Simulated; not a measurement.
# Bi2Zn2O8, a composed functional: a self-consistent calculation at fixed positions

Program: an electronic-structure code (development build), plane waves with its own PAW datasets. The cell is a known structure type with other elements put in, then strained and with its atoms displaced. It was generated, and needn't be a real material.

## Input

Lengths are in Å, energies in eV and positions fractional. Keys for the starting density, mixing and convergence are left out.

```yaml
crystal:
  lattice:
    - [5.17504, -0.019512, 0.012202]
    - [-0.023831, 6.102718, -0.131825]
    - [-0.016563, -0.112369, 5.117334]
  atoms:
    - { symbol: Bi, position: [0.991276, 0.805526, 0.24714] }
    - { symbol: Bi, position: [0.984781, 0.199464, 0.757478] }
    - { symbol: Zn, position: [0.496415, 0.703049, 0.76822] }
    - { symbol: Zn, position: [0.509334, 0.301627, 0.242799] }
    - { symbol: O, position: [0.25117, 0.627685, 0.414643] }
    - { symbol: O, position: [0.74222, 0.631221, 0.102474] }
    - { symbol: O, position: [0.753184, 0.379085, 0.591949] }
    - { symbol: O, position: [0.245066, 0.383111, 0.922331] }
    - { symbol: O, position: [0.787519, 0.885957, 0.571428] }
    - { symbol: O, position: [0.219474, 0.877465, 0.93812] }
    - { symbol: O, position: [0.219479, 0.103188, 0.432678] }
    - { symbol: O, position: [0.778086, 0.099123, 0.071368] }
kpoints:
  mp_grid: { grid: [4, 3, 4], shift: [0.5, 0.5, 0.5] }
magnetization:
  spin_polarized: false
scf:
  occupations: { method: fermi_dirac }
  lower_state_search: "off"
hamiltonian:
  pseudopotentials: { kind: paw }
  xc: { exchange: r2scan, correlation: pbesol }
basis:
  ecutwfc: 500
```

## Result

- Free energy: -36058.4980 eV per cell, -3004.8748 eV per atom (its zero depends on the PAW datasets)
- Energy extrapolated to zero smearing: -36058.2866 eV per cell
- Valence electrons: 102
- k-points at the start of the run: 24
- Spin: not polarised

Electrons near each atom are the smooth valence density's integral over a sphere (radii in Å: Bi 1.40, Zn 1.40, O 0.95). The spheres may overlap, only waves up to 11 Å⁻¹ are summed, and the values aren't ionic charges.

| Atom | Electrons |
|---|---|
| Bi 1 | 13.55 |
| Bi 2 | 13.35 |
| Zn 3 | 11.03 |
| Zn 4 | 10.94 |
| O 5 | 5.60 |
| O 6 | 5.79 |
| O 7 | 5.72 |
| O 8 | 5.66 |
| O 9 | 5.67 |
| O 10 | 5.65 |
| O 11 | 5.60 |
| O 12 | 5.69 |

Long-wave Fourier components of the smooth valence density, as its integral over the cell times exp(-iG·r), in electrons:

| h k l | d, Å | Re | Im |
|---|---|---|---|
| 0 1 0 | 6.098 | 2.86 | 1.45 |
| 1 0 0 | 5.175 | 6.61 | 2.08 |
| 0 0 1 | 5.114 | 2.36 | -0.77 |
| 0 1 -1 | 4.005 | -3.24 | 0.88 |
| 1 -1 0 | 3.961 | 13.9 | 0.95 |
| 1 1 0 | 3.931 | 16.4 | 0.53 |
| 0 1 1 | 3.837 | 2.40 | 0.21 |
| 1 0 -1 | 3.639 | -1.54 | -0.69 |
| 1 0 1 | 3.635 | -0.91 | 0.11 |
| 1 -1 1 | 3.174 | -30.0 | 0.04 |
| 1 1 -1 | 3.161 | -30.0 | -0.53 |
| 1 -1 -1 | 3.091 | 31.3 | 4.10 |
| 1 1 1 | 3.074 | 29.4 | 0.88 |
| 0 2 0 | 3.049 | -22.5 | 1.15 |

This state isn't known to be the ground state.
